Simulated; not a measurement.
# O4S2Sc4, r2SCAN: a self-consistent calculation at fixed positions

Program: an electronic-structure code (development build), plane waves with its own PAW datasets. The cell matches entry 1537470 of the Crystallography Open Database, at 1.031 times its volume per atom.

## Input

Lengths are in Å, energies in eV and positions fractional. Keys for the starting density, mixing and convergence are left out.

```yaml
crystal:
  lattice:
    - [1.777665, 3.079002, 0.0]
    - [-1.777665, 3.079002, 0.0]
    - [0.0, 0.0, 12.646087]
  atoms:
    - { symbol: O, position: [0.3333, 0.3334, 0.0661] }
    - { symbol: O, position: [0.6666, 0.6667, 0.5661] }
    - { symbol: O, position: [0.3333, 0.3334, 0.4339] }
    - { symbol: O, position: [0.6667, 0.6667, 0.9339] }
    - { symbol: S, position: [0.0, 0.0, 0.25] }
    - { symbol: S, position: [0.0, 0.0, 0.75] }
    - { symbol: Sc, position: [0.3333, 0.3334, 0.89298] }
    - { symbol: Sc, position: [0.6666, 0.6667, 0.39298] }
    - { symbol: Sc, position: [0.3333, 0.3334, 0.60702] }
    - { symbol: Sc, position: [0.6667, 0.6667, 0.10702] }
kpoints:
  mp_grid: { grid: [6, 6, 2], shift: [0.0, 0.0, 0.0] }
magnetization:
  spin_polarized: false
scf:
  occupations: { method: cold, width: 0.0161 }
  lower_state_search: "off"
hamiltonian:
  pseudopotentials: { kind: paw }
  xc: r2scan
basis:
  ecutwfc: 500
```

## Result

- Free energy: -12671.3376 eV per cell, -1267.1338 eV per atom (its zero depends on the PAW datasets)
- Energy extrapolated to zero smearing: -12671.3376 eV per cell
- Valence electrons: 80
- k-points at the start of the run: 26
- Spin: not polarised

Electrons near each atom are the smooth valence density's integral over a sphere (radii in Å: O 0.95, S 1.32, Sc 1.40). The spheres may overlap, only waves up to 11 Å⁻¹ are summed, and the values aren't ionic charges.

| Atom | Electrons |
|---|---|
| O 1 | 5.77 |
| O 2 | 5.77 |
| O 3 | 5.77 |
| O 4 | 5.77 |
| S 5 | 5.48 |
| S 6 | 5.48 |
| Sc 7 | 9.74 |
| Sc 8 | 9.74 |
| Sc 9 | 9.74 |
| Sc 10 | 9.74 |

Long-wave Fourier components of the smooth valence density, as its integral over the cell times exp(-iG·r), in electrons:

| h k l | d, Å | Re | Im |
|---|---|---|---|
| 0 0 2 | 6.323 | 13.5 | 0.00 |
| 0 0 4 | 3.162 | -19.2 | 0.00 |
| 0 1 0 | 3.079 | -16.6 | 0.01 |
| 1 0 0 | 3.079 | -16.6 | 0.00 |
| 1 1 0 | 3.079 | -16.6 | 0.00 |
| 0 1 1 | 2.992 | 7.08 | 0.00 |
| 0 1 -1 | 2.992 | -7.08 | 0.00 |
| 1 0 1 | 2.992 | 7.09 | 0.00 |
| 1 0 -1 | 2.992 | -7.08 | 0.00 |
| 1 1 1 | 2.992 | -7.09 | 0.00 |
| 1 1 -1 | 2.992 | 7.08 | 0.00 |
| 0 1 2 | 2.768 | -13.2 | 0.00 |
| 0 1 -2 | 2.768 | -13.2 | 0.00 |
| 1 1 2 | 2.768 | -13.2 | 0.00 |

This state isn't known to be the ground state.
